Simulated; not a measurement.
# FeCoSe5, r2SCAN: a self-consistent calculation at fixed positions

Program: an electronic-structure code (development build), plane waves with its own PAW datasets. The cell is a known structure type with other elements put in, at an estimated volume. It was generated, and needn't be a real material.

## Input

Lengths are in Å, energies in eV and positions fractional. Keys for the starting density, mixing and convergence are left out.

```yaml
crystal:
  lattice:
    - [0.0, 0.0, 4.402831]
    - [4.597205, -3.838585, 2.201416]
    - [4.597205, 3.838585, -2.201416]
  atoms:
    - { symbol: Fe, position: [0.0, 0.0, 0.0] }
    - { symbol: Co, position: [0.0, 0.5, 0.5] }
    - { symbol: Se, position: [0.0, 0.742, 0.742] }
    - { symbol: Se, position: [0.0, 0.258, 0.258] }
    - { symbol: Se, position: [0.5, 0.5, 0.5] }
    - { symbol: Se, position: [0.709, 0.791, 0.209] }
    - { symbol: Se, position: [0.291, 0.209, 0.791] }
kpoints:
  mp_grid: { grid: [5, 3, 3], shift: [0.5, 0.0, 0.0] }
magnetization:
  spin_polarized: false
scf:
  occupations: { method: fermi_dirac, width: 0.0297 }
  lower_state_search: "off"
hamiltonian:
  pseudopotentials: { kind: paw }
  xc: r2scan
basis:
  ecutwfc: 500
```

## Result

- Free energy: -37004.0117 eV per cell, -5286.2874 eV per atom (its zero depends on the PAW datasets)
- Energy extrapolated to zero smearing: -37003.9964 eV per cell
- Valence electrons: 113
- k-points at the start of the run: 16
- Spin: not polarised

Electrons near each atom are the smooth valence density's integral over a sphere (radii in Å: Fe 1.40, Co 1.39, Se 1.40). The spheres may overlap, only waves up to 11 Å⁻¹ are summed, and the values aren't ionic charges.

| Atom | Electrons |
|---|---|
| Fe 1 | 15.38 |
| Co 2 | 17.81 |
| Se 3 | 14.96 |
| Se 4 | 14.96 |
| Se 5 | 15.16 |
| Se 6 | 14.97 |
| Se 7 | 14.97 |

Long-wave Fourier components of the smooth valence density, as its integral over the cell times exp(-iG·r), in electrons:

| h k l | d, Å | Re | Im |
|---|---|---|---|
| 0 0 1 | 5.893 | -9.48 | 0.00 |
| 0 1 0 | 5.893 | -9.48 | 0.00 |
| 0 1 1 | 4.597 | 41.6 | 0.00 |
| 1 0 -1 | 3.971 | -15.0 | 0.00 |
| 1 1 0 | 3.971 | -15.0 | 0.00 |
| 0 1 -1 | 3.839 | 42.2 | 0.00 |
| 1 1 -1 | 3.819 | 32.7 | 0.00 |
| 1 0 0 | 3.819 | 32.7 | 0.00 |
| 0 0 2 | 2.946 | -5.41 | 0.00 |
| 0 2 0 | 2.946 | -5.41 | 0.00 |
| 1 0 -2 | 2.938 | -13.6 | 0.00 |
| 1 1 1 | 2.938 | -13.6 | 0.00 |
| 1 2 0 | 2.938 | -13.6 | 0.00 |
| 1 -1 -1 | 2.938 | -13.6 | 0.00 |

This state isn't known to be the ground state.
